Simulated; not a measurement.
# MgZnAg2, r2SCANh: a self-consistent calculation at fixed positions

Program: an electronic-structure code (development build), plane waves with its own PAW datasets. The cell is strained, with displaced atoms. It was generated, and needn't be a real material.

## Input

Lengths are in Å, energies in eV and positions fractional. Keys for the starting density, mixing and convergence are left out.

```yaml
crystal:
  lattice:
    - [-0.036139, 3.257337, 3.25282]
    - [3.168495, -0.105089, 3.32177]
    - [3.135738, 3.29353, -0.072332]
  atoms:
    - { symbol: Mg, position: [0.009589, 0.042017, 0.968566] }
    - { symbol: Zn, position: [0.517203, 0.558147, 0.429029] }
    - { symbol: Ag, position: [0.256106, 0.272909, 0.18544] }
    - { symbol: Ag, position: [0.795614, 0.691601, 0.724425] }
kpoints:
  mp_grid: { grid: [3, 3, 3], shift: [0, 0, 0] }
magnetization:
  spin_polarized: false
scf:
  occupations: { method: fermi_dirac }
hamiltonian:
  pseudopotentials: { kind: paw }
  xc: r2scanh
basis:
  ecutwfc: 500
```

## Result

The hybrid ran on the mesh above. Its free energy and density were then corrected to a 5×5×5 mesh, by adding the change that an r2SCAN run showed between the two meshes.

- Free energy: -20459.0039 eV per cell, -5114.7510 eV per atom (its zero depends on the PAW datasets)
- Valence electrons: 60
- k-points at the start of the run: 14
- Spin: not polarised

Electrons near each atom are the smooth valence density's integral over a sphere (radii in Å: Mg 1.40, Zn 1.40, Ag 1.40). The spheres may overlap, only waves up to 11 Å⁻¹ are summed, and the values aren't ionic charges.

| Atom | Electrons |
|---|---|
| Mg 1 | 9.03 |
| Zn 2 | 11.18 |
| Ag 3 | 18.13 |
| Ag 4 | 18.17 |

Long-wave Fourier components of the smooth valence density, as its integral over the cell times exp(-iG·r), in electrons:

| h k l | d, Å | Re | Im |
|---|---|---|---|
| 0 1 0 | 3.854 | -8.72 | 0.50 |
| 0 0 1 | 3.803 | 2.54 | -1.56 |
| 1 0 0 | 3.753 | 1.94 | -0.04 |
| 1 1 1 | 3.697 | -1.46 | -0.67 |
| 1 0 1 | 3.325 | -10.4 | 0.81 |
| 1 1 0 | 3.321 | -11.9 | -5.10 |
| 0 1 1 | 3.170 | -8.13 | -9.85 |
| 0 1 -1 | 2.401 | 29.7 | -11.4 |
| 1 -1 0 | 2.319 | 30.9 | -1.94 |
| 2 1 1 | 2.301 | 32.8 | -0.74 |
| 1 0 -1 | 2.295 | 29.9 | -13.8 |
| 1 2 1 | 2.291 | 30.2 | 1.35 |
| 1 1 2 | 2.270 | 29.4 | 12.8 |
| 1 -1 1 | 2.031 | 8.62 | -1.87 |

This state isn't known to be the ground state.
